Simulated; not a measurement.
# HgCl2, a composed functional: a self-consistent calculation at fixed positions

Program: an electronic-structure code (development build), plane waves with its own PAW datasets. The cell is a known structure type with other elements put in, at an estimated volume. It was generated, and needn't be a real material.

## Input

Lengths are in Å, energies in eV and positions fractional. Keys for the starting density, mixing and convergence are left out.

```yaml
crystal:
  lattice:
    - [1.19753, -3.682344, 0.0]
    - [0.0, 2.035893, -3.293765]
    - [6.260268, 0.0, 0.0]
  atoms:
    - { symbol: Hg, position: [0.0, 0.0, 0.0] }
    - { symbol: Cl, position: [0.5, 0.75, 0.75] }
    - { symbol: Cl, position: [0.5, 0.25, 0.25] }
kpoints:
  mp_grid: { grid: [6, 6, 3], shift: [0.5, 0.0, 0.0] }
magnetization:
  spin_polarized: false
scf:
  occupations: { method: fermi_dirac }
  lower_state_search: "off"
hamiltonian:
  pseudopotentials: { kind: paw }
  xc: { exchange: slater, correlation: pbe }
basis:
  ecutwfc: 420
```

## Result

- Free energy: -15481.5823 eV per cell, -5160.5274 eV per atom (its zero depends on the PAW datasets)
- Energy extrapolated to zero smearing: -15481.5823 eV per cell
- Valence electrons: 34
- k-points at the start of the run: 33
- Spin: not polarised

Electrons near each atom are the smooth valence density's integral over a sphere (radii in Å: Hg 1.40, Cl 1.28). The spheres may overlap, only waves up to 11 Å⁻¹ are summed, and the values aren't ionic charges.

| Atom | Electrons |
|---|---|
| Hg 1 | 18.44 |
| Cl 2 | 6.09 |
| Cl 3 | 6.09 |

Long-wave Fourier components of the smooth valence density, as the integral over the cell of the density times exp(-iG·r), in electrons:

| h k l | d, Å | Re | Im |
|---|---|---|---|
| 0 0 1 | 5.848 | 17.3 | 0.00 |
| 0 1 0 | 3.294 | 13.3 | 0.00 |
| 1 0 1 | 3.294 | 13.3 | 0.00 |
| 1 -1 0 | 3.294 | 13.3 | 0.00 |
| 0 1 1 | 3.132 | 5.58 | 0.00 |
| 1 0 0 | 3.132 | 5.58 | 0.00 |
| 1 -1 1 | 3.132 | 5.58 | 0.00 |
| 0 0 2 | 2.924 | 5.64 | 0.00 |
| 0 1 -1 | 2.664 | 16.8 | 0.00 |
| 1 0 2 | 2.664 | 16.8 | 0.00 |
| 1 -1 -1 | 2.664 | 16.8 | 0.00 |
| 0 1 2 | 2.424 | 10.0 | 0.00 |
| 1 0 -1 | 2.424 | 10.0 | 0.00 |
| 1 -1 2 | 2.424 | 10.0 | 0.00 |

This state isn't known to be the ground state.
